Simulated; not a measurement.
# Lu4S8Pd2, a composed functional: a self-consistent calculation at fixed positions

Program: an electronic-structure code (development build), plane waves with its own PAW datasets. The cell is a slab in vacuum. It was generated, and needn't be a real material.

## Input

Lengths are in Å, energies in eV and positions fractional. Keys for the starting density, mixing and convergence are left out.

```yaml
crystal:
  lattice:
    - [7.735081, 0.0, 0.0]
    - [3.83894, 6.798135, 0.0]
    - [0.0, 0.0, 19.244817]
  atoms:
    - { symbol: Lu, position: [0.727012, 0.694997, 0.104985] }
    - { symbol: Lu, position: [0.226042, 0.734153, 0.104058] }
    - { symbol: Lu, position: [0.907676, 0.879701, 0.268622] }
    - { symbol: Lu, position: [0.700825, 0.246698, 0.110754] }
    - { symbol: S, position: [0.387239, 0.382724, 0.018699] }
    - { symbol: S, position: [0.549529, 0.062899, 0.191215] }
    - { symbol: S, position: [0.567175, 0.546671, 0.18253] }
    - { symbol: S, position: [0.073554, 0.540705, 0.184246] }
    - { symbol: S, position: [0.912303, 0.383174, 0.016986] }
    - { symbol: S, position: [0.054909, 0.041579, 0.183442] }
    - { symbol: S, position: [0.395794, 0.908792, 0.01822] }
    - { symbol: S, position: [0.903715, 0.887327, 0.006599] }
    - { symbol: Pd, position: [0.238451, 0.210022, 0.230179] }
    - { symbol: Pd, position: [0.538147, 0.572346, 0.31205] }
kpoints:
  mp_grid: { grid: [3, 3, 1], shift: [0.0, 0.5, 0.0] }
magnetization:
  spin_polarized: false
scf:
  occupations: { method: fermi_dirac, width: 0.0351 }
  lower_state_search: "off"
hamiltonian:
  pseudopotentials: { kind: paw }
  xc: { exchange: rpbe, correlation: lyp }
basis:
  ecutwfc: 420
```

## Result

- Free energy: -80153.8030 eV per cell, -5725.2716 eV per atom (its zero depends on the PAW datasets)
- Energy extrapolated to zero smearing: -80153.7652 eV per cell
- Valence electrons: 184
- k-points at the start of the run: 5
- Spin: not polarised

Electrons near each atom are the smooth valence density's integral over a sphere (radii in Å: Lu 1.40, S 1.32, Pd 1.40). The spheres may overlap, only waves up to 11 Å⁻¹ are summed, and the values aren't ionic charges.

| Atom | Electrons |
|---|---|
| Lu 1 | 22.78 |
| Lu 2 | 22.77 |
| Lu 3 | 22.69 |
| Lu 4 | 22.82 |
| S 5 | 5.03 |
| S 6 | 5.44 |
| S 7 | 5.53 |
| S 8 | 5.35 |
| S 9 | 5.02 |
| S 10 | 5.43 |
| S 11 | 5.02 |
| S 12 | 5.04 |
| Pd 13 | 17.24 |
| Pd 14 | 16.99 |

Long-wave Fourier components of the smooth valence density, as its integral over the cell times exp(-iG·r), in electrons:

| h k l | d, Å | Re | Im |
|---|---|---|---|
| 0 0 1 | 19.245 | 83.6 | -128 |
| 0 0 2 | 9.622 | -29.1 | -76.3 |
| 0 1 0 | 6.798 | -3.41 | 26.6 |
| 1 0 0 | 6.735 | -2.28 | 20.2 |
| 1 1 0 | 6.711 | 24.7 | 9.12 |
| 0 0 3 | 6.415 | -11.7 | -16.6 |
| 0 1 1 | 6.410 | 14.6 | 9.44 |
| 0 1 -1 | 6.410 | -20.4 | 10.5 |
| 1 0 1 | 6.357 | 12.5 | 10.3 |
| 1 0 -1 | 6.357 | -13.1 | 10.7 |
| 1 1 1 | 6.337 | 18.3 | -13.3 |
| 1 1 -1 | 6.337 | 1.34 | 18.9 |
| 0 1 2 | 5.552 | -4.24 | 4.22 |
| 0 1 -2 | 5.552 | -17.5 | -0.27 |

This state isn't known to be the ground state.
